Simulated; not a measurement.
# B6Th, PBE: a self-consistent calculation at fixed positions

Program: an electronic-structure code (development build), plane waves with its own PAW datasets. The cell is disordered. It was generated, and needn't be a real material.

## Input

Lengths are in Å, energies in eV and positions fractional. Keys for the starting density, mixing and convergence are left out.

```yaml
crystal:
  lattice:
    - [5.288172, 0.041876, -0.963458]
    - [-0.164844, 3.309787, -0.570884]
    - [0.830478, -0.07923, 3.856145]
  atoms:
    - { symbol: B, position: [0.309146, 0.139574, 0.139892] }
    - { symbol: B, position: [0.677385, 0.10284, 0.153373] }
    - { symbol: B, position: [0.173852, 0.971732, 0.510105] }
    - { symbol: B, position: [0.941236, 0.341468, 0.499543] }
    - { symbol: B, position: [0.86177, 0.810495, 0.386959] }
    - { symbol: B, position: [0.906319, 0.426315, 0.994962] }
    - { symbol: Th, position: [0.495802, 0.533535, 0.707167] }
kpoints:
  mp_grid: { grid: [4, 6, 5], shift: [0.0, 0.0, 0.0] }
magnetization:
  spin_polarized: false
scf:
  occupations: { method: tetrahedron }
  lower_state_search: "off"
hamiltonian:
  pseudopotentials: { kind: paw }
  xc: pbe
basis:
  ecutwfc: 420
```

## Result

- Free energy: -14164.1553 eV per cell, -2023.4508 eV per atom (its zero depends on the PAW datasets)
- Valence electrons: 30
- k-points at the start of the run: 62
- Spin: not polarised

Electrons near each atom are the smooth valence density's integral over a sphere (radii in Å: B 1.15, Th 1.40). The spheres may overlap, only waves up to 11 Å⁻¹ are summed, and the values aren't ionic charges.

| Atom | Electrons |
|---|---|
| B 1 | 2.85 |
| B 2 | 3.13 |
| B 3 | 3.09 |
| B 4 | 3.24 |
| B 5 | 3.37 |
| B 6 | 2.88 |
| Th 7 | 9.02 |

Long-wave Fourier components of the smooth valence density, as its integral over the cell times exp(-iG·r), in electrons:

| h k l | d, Å | Re | Im |
|---|---|---|---|
| 1 0 0 | 5.373 | -3.44 | 1.54 |
| 0 0 1 | 3.867 | -2.61 | 1.75 |
| 0 1 0 | 3.297 | -2.36 | -1.43 |
| 1 0 1 | 3.185 | -0.27 | -3.08 |
| 1 0 -1 | 3.094 | -2.06 | 4.25 |
| 1 -1 0 | 2.815 | 2.09 | -0.95 |
| 1 1 0 | 2.805 | 1.71 | -1.87 |
| 0 1 -1 | 2.794 | 1.18 | 2.98 |
| 2 0 0 | 2.686 | 1.74 | 2.15 |
| 1 -1 1 | 2.505 | -3.02 | 2.06 |
| 1 1 -1 | 2.453 | -3.15 | -2.27 |
| 0 1 1 | 2.297 | -0.76 | -3.98 |
| 2 0 1 | 2.238 | -0.48 | 2.57 |
| 2 0 -1 | 2.175 | -0.96 | -2.06 |

This state isn't known to be the ground state.
